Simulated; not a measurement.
# SrBi3Mg, BLYP: a self-consistent calculation at fixed positions

Program: an electronic-structure code (development build), plane waves with its own PAW datasets. The cell is a known structure type with other elements put in, at an estimated volume. It was generated, and needn't be a real material.

## Input

Lengths are in Å, energies in eV and positions fractional. Keys for the starting density, mixing and convergence are left out.

```yaml
crystal:
  lattice:
    - [0.0, 4.959431, 0.0]
    - [4.959431, 0.0, 0.0]
    - [2.479715, 2.479715, -6.677967]
  atoms:
    - { symbol: Sr, position: [0.0, 0.0, 0.0] }
    - { symbol: Bi, position: [0.6108, 0.6108, 0.7784] }
    - { symbol: Bi, position: [0.3892, 0.3892, 0.2216] }
    - { symbol: Bi, position: [0.75, 0.25, 0.5] }
    - { symbol: Mg, position: [0.25, 0.75, 0.5] }
kpoints:
  mp_grid: { grid: [4, 4, 3], shift: [0.5, 0.5, 0.5] }
magnetization:
  spin_polarized: false
scf:
  occupations: { method: gaussian, width: 0.1155 }
  lower_state_search: "off"
hamiltonian:
  pseudopotentials: { kind: paw }
  xc: blyp
basis:
  ecutwfc: 420
```

## Result

- Free energy: -42760.0740 eV per cell, -8552.0148 eV per atom (its zero depends on the PAW datasets)
- Energy extrapolated to zero smearing: -42760.0621 eV per cell
- Valence electrons: 65
- k-points at the start of the run: 16
- Spin: not polarised

Electrons near each atom are the smooth valence density's integral over a sphere (radii in Å: Sr 1.40, Bi 1.40, Mg 1.40). The spheres may overlap, only waves up to 11 Å⁻¹ are summed, and the values aren't ionic charges.

| Atom | Electrons |
|---|---|
| Sr 1 | 7.96 |
| Bi 2 | 12.99 |
| Bi 3 | 12.99 |
| Bi 4 | 12.90 |
| Mg 5 | 8.81 |

Long-wave Fourier components of the smooth valence density, as its integral over the cell times exp(-iG·r), in electrons:

| h k l | d, Å | Re | Im |
|---|---|---|---|
| 0 0 1 | 6.678 | -9.32 | 0.00 |
| 0 1 1 | 4.649 | -10.5 | 2.87 |
| 1 0 1 | 4.649 | -10.5 | -2.87 |
| 0 1 0 | 4.649 | -10.5 | -2.86 |
| 1 0 0 | 4.649 | -10.5 | 2.86 |
| 1 1 1 | 3.507 | 7.10 | 0.00 |
| 1 -1 0 | 3.507 | 7.10 | 0.01 |
| 0 0 2 | 3.339 | 4.69 | 0.00 |
| 0 1 2 | 3.313 | 13.8 | -1.41 |
| 0 1 -1 | 3.313 | 13.8 | 1.40 |
| 1 0 2 | 3.313 | 13.8 | 1.41 |
| 1 0 -1 | 3.313 | 13.8 | -1.40 |
| 1 1 0 | 3.105 | 23.0 | 0.00 |
| 1 1 2 | 3.105 | 23.0 | 0.00 |

This state isn't known to be the ground state.
